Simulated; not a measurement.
# ReSe, r2SCAN: a self-consistent calculation at fixed positions

Program: an electronic-structure code (development build), plane waves with its own PAW datasets. The cell is a known structure type with other elements put in, at an estimated volume. It was generated, and needn't be a real material.

## Input

Lengths are in Å, energies in eV and positions fractional. Keys for the starting density, mixing and convergence are left out.

```yaml
crystal:
  lattice:
    - [0.0, 2.773249, 2.773249]
    - [2.773249, 0.0, 2.773249]
    - [2.773249, 2.773249, 0.0]
  atoms:
    - { symbol: Re, position: [0.0, 0.0, 0.0] }
    - { symbol: Se, position: [0.25, 0.25, 0.25] }
kpoints:
  mp_grid: { grid: [6, 6, 6], shift: [0.0, 0.0, 0.0] }
magnetization:
  spin_polarized: false
scf:
  occupations: { method: fermi_dirac }
  lower_state_search: "off"
hamiltonian:
  pseudopotentials: { kind: paw }
  xc: r2scan
basis:
  ecutwfc: 500
```

## Result

- Free energy: -16357.4235 eV per cell, -8178.7117 eV per atom (its zero depends on the PAW datasets)
- Energy extrapolated to zero smearing: -16357.3941 eV per cell
- Valence electrons: 31
- k-points at the start of the run: 16
- Spin: not polarised

Electrons near each atom are the smooth valence density's integral over a sphere (radii in Å: Re 1.40, Se 1.40). The spheres may overlap, only waves up to 11 Å⁻¹ are summed, and the values aren't ionic charges.

| Atom | Electrons |
|---|---|
| Re 1 | 13.80 |
| Se 2 | 15.62 |

Long-wave Fourier components of the smooth valence density, as its integral over the cell times exp(-iG·r), in electrons:

| h k l | d, Å | Re | Im |
|---|---|---|---|
| 0 0 1 | 3.202 | 8.80 | -11.3 |
| 0 1 0 | 3.202 | 8.80 | -11.3 |
| 1 0 0 | 3.202 | 8.80 | -11.3 |
| 1 1 1 | 3.202 | 8.80 | 11.3 |
| 0 1 1 | 2.773 | -2.68 | 0.00 |
| 1 0 1 | 2.773 | -2.68 | 0.00 |
| 1 1 0 | 2.773 | -2.68 | 0.00 |
| 0 1 -1 | 1.961 | 12.0 | 0.00 |
| 1 0 -1 | 1.961 | 12.0 | 0.00 |
| 1 1 2 | 1.961 | 12.0 | 0.00 |
| 1 2 1 | 1.961 | 12.0 | 0.00 |
| 1 -1 0 | 1.961 | 12.0 | 0.00 |
| 2 1 1 | 1.961 | 12.0 | 0.00 |
| 0 1 2 | 1.672 | 3.09 | 6.32 |

This state isn't known to be the ground state.
